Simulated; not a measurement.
# I2CH2, a composed functional: a self-consistent calculation at fixed positions

Program: an electronic-structure code (development build), plane waves with its own PAW datasets. The cell matches entry 2100678 of the Crystallography Open Database, at 1.044 times its volume per atom.

## Input

Lengths are in Å, energies in eV and positions fractional. Keys for the starting density, mixing and convergence are left out.

```yaml
crystal:
  lattice:
    - [-3.759111, 0.0, 2.431781]
    - [3.759111, 0.0, 2.431781]
    - [0.0, 6.663533, 2.431781]
  atoms:
    - { symbol: I, position: [0.10695, 0.10695, 0.27046] }
    - { symbol: I, position: [0.37741, 0.37741, 0.72954] }
    - { symbol: C, position: [0.99674, 0.99674, 0.0] }
    - { symbol: H, position: [0.76458, 0.98842, 0.0] }
    - { symbol: H, position: [0.98842, 0.76458, 0.0] }
kpoints:
  mp_grid: { grid: [5, 5, 3], shift: [0.0, 0.0, 0.0] }
magnetization:
  spin_polarized: false
scf:
  occupations: { method: fermi_dirac }
  lower_state_search: "off"
hamiltonian:
  pseudopotentials: { kind: paw }
  xc: { exchange: r2scan, correlation: pbesol }
basis:
  ecutwfc: 500
```

## Result

- Free energy: -15359.9437 eV per cell, -3071.9887 eV per atom (its zero depends on the PAW datasets)
- Energy extrapolated to zero smearing: -15359.9437 eV per cell
- Valence electrons: 40
- k-points at the start of the run: 24
- Spin: not polarised

Electrons near each atom are the smooth valence density's integral over a sphere (radii in Å: I 1.40, C 1.06, H 0.66). The spheres may overlap, only waves up to 11 Å⁻¹ are summed, and the values aren't ionic charges.

| Atom | Electrons |
|---|---|
| I 1 | 15.11 |
| I 2 | 15.11 |
| C 3 | 4.28 |
| H 4 | 0.97 |
| H 5 | 0.97 |

Long-wave Fourier components of the smooth valence density, as its integral over the cell times exp(-iG·r), in electrons:

| h k l | d, Å | Re | Im |
|---|---|---|---|
| 0 0 1 | 6.663 | 1.43 | 0.00 |
| 0 1 0 | 3.904 | 4.43 | -15.2 |
| 0 1 1 | 3.904 | 4.43 | -15.2 |
| 1 0 0 | 3.904 | 4.43 | -15.2 |
| 1 0 1 | 3.904 | 4.43 | -15.2 |
| 1 -1 0 | 3.759 | 26.7 | 0.00 |
| 0 0 2 | 3.332 | -17.5 | 0.00 |
| 1 -1 1 | 3.274 | 0.12 | 0.00 |
| 1 -1 -1 | 3.274 | 0.12 | 0.00 |
| 0 1 2 | 3.006 | 2.13 | 17.5 |
| 0 1 -1 | 3.006 | 2.13 | 17.5 |
| 1 0 2 | 3.006 | 2.13 | 17.5 |
| 1 0 -1 | 3.006 | 2.13 | 17.5 |
| 1 -1 2 | 2.493 | -14.2 | 0.00 |

This state isn't known to be the ground state.
